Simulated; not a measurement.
# P4Cu4Th2, r2SCAN: a self-consistent calculation at fixed positions

Program: an electronic-structure code (development build), plane waves with its own PAW datasets. The cell is disordered. It was generated, and needn't be a real material.

## Input

Lengths are in Å, energies in eV and positions fractional. Keys for the starting density, mixing and convergence are left out.

```yaml
crystal:
  lattice:
    - [4.733162, 4.745325, 0.45424]
    - [-2.001852, 6.080874, 0.506544]
    - [-0.263886, 1.486244, 5.035128]
  atoms:
    - { symbol: P, position: [0.262074, 0.889236, 0.899391] }
    - { symbol: P, position: [0.393348, 0.186842, 0.470232] }
    - { symbol: P, position: [0.026939, 0.318696, 0.420852] }
    - { symbol: P, position: [0.21183, 0.591961, 0.264246] }
    - { symbol: Cu, position: [0.819149, 0.754731, 0.22946] }
    - { symbol: Cu, position: [0.64434, 0.78229, 0.708875] }
    - { symbol: Cu, position: [0.942866, 0.973059, 0.444715] }
    - { symbol: Cu, position: [0.591774, 0.521628, 0.262358] }
    - { symbol: Th, position: [0.121719, 0.461015, 0.843891] }
    - { symbol: Th, position: [0.692853, 0.260808, 0.847958] }
kpoints:
  mp_grid: { grid: [3, 4, 4], shift: [0.0, 0.5, 0.0] }
magnetization:
  spin_polarized: false
scf:
  occupations: { method: fermi_dirac }
  lower_state_search: "off"
hamiltonian:
  pseudopotentials: { kind: paw }
  xc: r2scan
basis:
  ecutwfc: 500
```

## Result

- Free energy: -56050.5879 eV per cell, -5605.0588 eV per atom (its zero depends on the PAW datasets)
- Energy extrapolated to zero smearing: -56050.5095 eV per cell
- Valence electrons: 120
- k-points at the start of the run: 24
- Spin: not polarised

Electrons near each atom are the smooth valence density's integral over a sphere (radii in Å: P 1.39, Cu 1.40, Th 1.40). The spheres may overlap, only waves up to 11 Å⁻¹ are summed, and the values aren't ionic charges.

| Atom | Electrons |
|---|---|
| P 1 | 4.48 |
| P 2 | 4.77 |
| P 3 | 4.95 |
| P 4 | 5.12 |
| Cu 5 | 18.72 |
| Cu 6 | 18.62 |
| Cu 7 | 18.48 |
| Cu 8 | 18.52 |
| Th 9 | 8.67 |
| Th 10 | 8.50 |

Long-wave Fourier components of the smooth valence density, as its integral over the cell times exp(-iG·r), in electrons:

| h k l | d, Å | Re | Im |
|---|---|---|---|
| 1 0 0 | 5.965 | 3.01 | 37.1 |
| 0 1 0 | 5.468 | -4.97 | 27.2 |
| 1 1 0 | 5.239 | -4.21 | 2.87 |
| 0 0 1 | 4.891 | -15.0 | -14.4 |
| 1 1 1 | 4.436 | -0.95 | -18.0 |
| 0 1 1 | 4.332 | -7.32 | 9.32 |
| 1 0 1 | 3.938 | 1.19 | -14.1 |
| 1 0 -1 | 3.643 | -19.0 | 1.24 |
| 1 -1 0 | 3.396 | 42.9 | 4.07 |
| 2 1 0 | 3.234 | 4.16 | 15.6 |
| 0 1 -1 | 3.207 | -21.6 | -14.2 |
| 1 2 1 | 3.100 | 12.6 | 9.30 |
| 2 1 1 | 3.092 | -8.37 | 12.6 |
| 1 1 -1 | 3.076 | -13.0 | 11.1 |

This state isn't known to be the ground state.
